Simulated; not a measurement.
# La4Ni6, PBE: a self-consistent calculation at fixed positions

Program: an electronic-structure code (development build), plane waves with its own PAW datasets. The cell is disordered. It was generated, and needn't be a real material.

## Input

Lengths are in Å, energies in eV and positions fractional. Keys for the starting density, mixing and convergence are left out.

```yaml
crystal:
  lattice:
    - [5.019631, -0.754395, -0.755385]
    - [-0.633034, 6.021039, -0.279618]
    - [0.239926, -0.350386, 7.32852]
  atoms:
    - { symbol: La, position: [0.587646, 0.862438, 0.00106] }
    - { symbol: La, position: [0.333384, 0.20116, 0.601932] }
    - { symbol: La, position: [0.548229, 0.756817, 0.430751] }
    - { symbol: La, position: [0.06628, 0.330225, 0.184852] }
    - { symbol: Ni, position: [0.065014, 0.734038, 0.581966] }
    - { symbol: Ni, position: [0.859652, 0.343248, 0.526846] }
    - { symbol: Ni, position: [0.090805, 0.948445, 0.870923] }
    - { symbol: Ni, position: [0.054948, 0.801163, 0.231636] }
    - { symbol: Ni, position: [0.128056, 0.514814, 0.824151] }
    - { symbol: Ni, position: [0.512227, 0.378656, 0.980356] }
kpoints:
  mp_grid: { grid: [4, 3, 3], shift: [0.5, 0.0, 0.5] }
magnetization:
  spin_polarized: false
scf:
  occupations: { method: fermi_dirac, width: 0.0561 }
  lower_state_search: "off"
hamiltonian:
  pseudopotentials: { kind: paw }
  xc: pbe
basis:
  ecutwfc: 420
```

## Result

- Free energy: -60038.0684 eV per cell, -6003.8068 eV per atom (its zero depends on the PAW datasets)
- Energy extrapolated to zero smearing: -60038.0198 eV per cell
- Valence electrons: 152
- k-points at the start of the run: 18
- Spin: not polarised

Electrons near each atom are the smooth valence density's integral over a sphere (radii in Å: La 1.40, Ni 1.38). The spheres may overlap, only waves up to 11 Å⁻¹ are summed, and the values aren't ionic charges.

| Atom | Electrons |
|---|---|
| La 1 | 8.34 |
| La 2 | 8.37 |
| La 3 | 8.32 |
| La 4 | 8.33 |
| Ni 5 | 17.76 |
| Ni 6 | 17.59 |
| Ni 7 | 17.52 |
| Ni 8 | 17.45 |
| Ni 9 | 17.54 |
| Ni 10 | 17.44 |

Long-wave Fourier components of the smooth valence density, as its integral over the cell times exp(-iG·r), in electrons:

| h k l | d, Å | Re | Im |
|---|---|---|---|
| 0 0 1 | 7.238 | 3.88 | 17.3 |
| 0 1 0 | 5.833 | -14.3 | 13.2 |
| 1 0 0 | 4.934 | 38.8 | -21.8 |
| 0 1 -1 | 4.854 | -3.54 | 3.87 |
| 1 0 -1 | 4.362 | -30.8 | -18.4 |
| 1 -1 0 | 4.353 | -10.7 | -27.0 |
| 0 1 1 | 4.283 | 10.4 | -11.6 |
| 1 0 1 | 3.841 | -3.98 | -4.92 |
| 1 -1 -1 | 3.772 | 24.8 | 5.22 |
| 1 -1 1 | 3.690 | 28.9 | -6.20 |
| 0 0 2 | 3.619 | 18.6 | 4.39 |
| 1 1 0 | 3.368 | 19.0 | 20.2 |
| 1 1 -1 | 3.269 | 15.5 | 16.0 |
| 0 1 -2 | 3.268 | -7.09 | -22.2 |

This state isn't known to be the ground state.
